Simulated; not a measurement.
# Nb4Hf6Ga6, PBE: a self-consistent calculation at fixed positions

Program: an electronic-structure code (development build), plane waves with its own PAW datasets. The cell is strained, with displaced atoms. It was generated, and needn't be a real material.

## Input

Lengths are in Å, energies in eV and positions fractional. Keys for the starting density, mixing and convergence are left out.

```yaml
crystal:
  lattice:
    - [3.96503, 6.89698, -0.176571]
    - [-4.005032, 6.920076, -0.02784]
    - [-0.102822, -0.081589, 5.613622]
  atoms:
    - { symbol: Nb, position: [0.338443, 0.331488, 0.999895] }
    - { symbol: Nb, position: [0.664547, 0.661135, 0.509404] }
    - { symbol: Nb, position: [0.678731, 0.672803, 0.008183] }
    - { symbol: Nb, position: [0.328457, 0.334044, 0.486687] }
    - { symbol: Hf, position: [0.240598, 0.748675, 0.237358] }
    - { symbol: Hf, position: [0.246027, 0.999162, 0.746542] }
    - { symbol: Hf, position: [0.003676, 0.229001, 0.244027] }
    - { symbol: Hf, position: [0.744112, 0.242244, 0.742946] }
    - { symbol: Hf, position: [0.761133, 0.001254, 0.252102] }
    - { symbol: Hf, position: [0.008805, 0.749936, 0.771482] }
    - { symbol: Ga, position: [0.614506, 0.391583, 0.243826] }
    - { symbol: Ga, position: [0.621727, 0.989978, 0.748334] }
    - { symbol: Ga, position: [0.002177, 0.603353, 0.242469] }
    - { symbol: Ga, position: [0.398559, 0.604787, 0.752374] }
    - { symbol: Ga, position: [0.389232, 0.990887, 0.252313] }
    - { symbol: Ga, position: [0.003297, 0.392102, 0.754439] }
kpoints:
  mp_grid: { grid: [3, 3, 3], shift: [0.0, 0.5, 0.5] }
magnetization:
  spin_polarized: false
scf:
  occupations: { method: fermi_dirac }
  lower_state_search: "off"
hamiltonian:
  pseudopotentials: { kind: paw }
  xc: pbe
basis:
  ecutwfc: 420
```

## Result

- Free energy: -135241.9483 eV per cell, -8452.6218 eV per atom (its zero depends on the PAW datasets)
- Energy extrapolated to zero smearing: -135241.8134 eV per cell
- Valence electrons: 286
- k-points at the start of the run: 14
- Spin: not polarised

Electrons near each atom are the smooth valence density's integral over a sphere (radii in Å: Nb 1.40, Hf 1.40, Ga 1.40). The spheres may overlap, only waves up to 11 Å⁻¹ are summed, and the values aren't ionic charges.

| Atom | Electrons |
|---|---|
| Nb 1 | 11.27 |
| Nb 2 | 11.25 |
| Nb 3 | 11.30 |
| Nb 4 | 11.24 |
| Hf 5 | 23.89 |
| Hf 6 | 23.83 |
| Hf 7 | 23.87 |
| Hf 8 | 23.85 |
| Hf 9 | 23.85 |
| Hf 10 | 23.89 |
| Ga 11 | 12.39 |
| Ga 12 | 12.40 |
| Ga 13 | 12.43 |
| Ga 14 | 12.38 |
| Ga 15 | 12.36 |
| Ga 16 | 12.34 |

Long-wave Fourier components of the smooth valence density, as its integral over the cell times exp(-iG·r), in electrons:

| h k l | d, Å | Re | Im |
|---|---|---|---|
| 0 1 0 | 6.920 | 15.3 | 1.10 |
| 1 1 0 | 6.906 | 17.6 | 2.99 |
| 1 0 0 | 6.881 | 15.7 | -0.58 |
| 0 0 1 | 5.609 | 5.18 | -0.94 |
| 1 0 -1 | 4.451 | 5.35 | 1.20 |
| 1 1 -1 | 4.418 | 0.81 | 5.59 |
| 0 1 1 | 4.395 | -2.26 | 3.62 |
| 0 1 -1 | 4.321 | -0.46 | 6.07 |
| 1 1 1 | 4.292 | -0.50 | 1.35 |
| 1 0 1 | 4.251 | 3.68 | -4.66 |
| 1 2 0 | 3.998 | -28.2 | -5.18 |
| 1 -1 0 | 3.983 | -28.9 | 0.11 |
| 2 1 0 | 3.975 | -31.5 | 2.19 |
| 0 2 0 | 3.460 | -24.3 | -4.62 |

This state isn't known to be the ground state.
